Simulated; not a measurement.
# Cu2F6, PBE +U: a self-consistent calculation at fixed positions

Program: an electronic-structure code (development build), plane waves with its own PAW datasets. The cell is a known structure type with other elements put in, at an estimated volume. It was generated, and needn't be a real material.

## Input

Lengths are in Å, energies in eV and positions fractional. Keys for the starting density, mixing and convergence are left out.

```yaml
crystal:
  lattice:
    - [0.0, 3.71400514, 3.71400514]
    - [3.71400514, 0.0, 3.71400514]
    - [3.71400514, 3.71400514, 0.0]
  symmetry: { detect: false, time_reversal: true }
  atoms:
    - { symbol: Cu, position: [0.0, 0.0, 0.0], spin: 2.0 }
    - { symbol: Cu, position: [0.5, 0.5, 0.5], spin: 2.0 }
    - { symbol: F, position: [0.75, 0.25, 0.25] }
    - { symbol: F, position: [0.25, 0.75, 0.75] }
    - { symbol: F, position: [0.25, 0.75, 0.25] }
    - { symbol: F, position: [0.75, 0.25, 0.75] }
    - { symbol: F, position: [0.25, 0.25, 0.75] }
    - { symbol: F, position: [0.75, 0.75, 0.25] }
kpoints:
  mp_grid: { grid: [4, 4, 4], shift: [0.0, 0.0, 0.0] }
magnetization:
  spin_polarized: true
scf:
  occupations: { method: fermi_dirac, width: 0.0456 }
hamiltonian:
  pseudopotentials: { kind: paw }
  xc: pbe
  hubbard:
    projectors: all-electron-ortho-atomic
    sites: [{ species: Cu, l: d, u_eff: 1.59 }]
basis:
  ecutwfc: 420
```

## Result

- Free energy: -18093.2495 eV per cell, -2261.6562 eV per atom (its zero depends on the PAW datasets)
- Energy extrapolated to zero smearing: -18093.2494 eV per cell
- Valence electrons: 80
- k-points at the start of the run: 36
- Spin: collinear
- Total spin moment of the cell: about 0.0 μB

Electrons near each atom are the smooth valence density's integral over a sphere (radii in Å: Cu 1.40, F 0.96). The spheres may overlap, only waves up to 11 Å⁻¹ are summed, and the values aren't ionic charges. The spin moments are the program's own, from other spheres that don't overlap.

| Atom | Electrons | Spin moment, μB |
|---|---|---|
| Cu 1 | 19.89 | 0.86 |
| Cu 2 | 19.89 | -0.86 |
| F 3 | 6.71 | 0.00 |
| F 4 | 6.71 | 0.00 |
| F 5 | 6.71 | 0.00 |
| F 6 | 6.71 | 0.00 |
| F 7 | 6.71 | 0.00 |
| F 8 | 6.71 | 0.00 |

Long-wave Fourier components of the smooth valence density, as its integral over the cell times exp(-iG·r), in electrons:

| h k l | d, Å | Re | Im |
|---|---|---|---|
| 0 1 1 | 3.714 | 42.6 | 0.00 |
| 1 0 1 | 3.714 | 42.6 | 0.00 |
| 1 1 0 | 3.714 | 42.6 | 0.00 |
| 1 -1 0 | 2.626 | 16.6 | 0.00 |
| 0 1 -1 | 2.626 | 16.6 | 0.00 |
| 1 0 -1 | 2.626 | 16.6 | 0.00 |
| 1 1 2 | 2.626 | 16.6 | 0.00 |
| 1 2 1 | 2.626 | 16.6 | 0.00 |
| 2 1 1 | 2.626 | 16.6 | 0.00 |
| 0 2 0 | 2.144 | -1.81 | 0.00 |
| 2 0 0 | 2.144 | -1.81 | 0.00 |
| 0 0 2 | 2.144 | -1.81 | 0.00 |
| 2 2 2 | 2.144 | -1.81 | 0.00 |
| 0 2 2 | 1.857 | 43.1 | 0.00 |

This state isn't known to be the ground state.
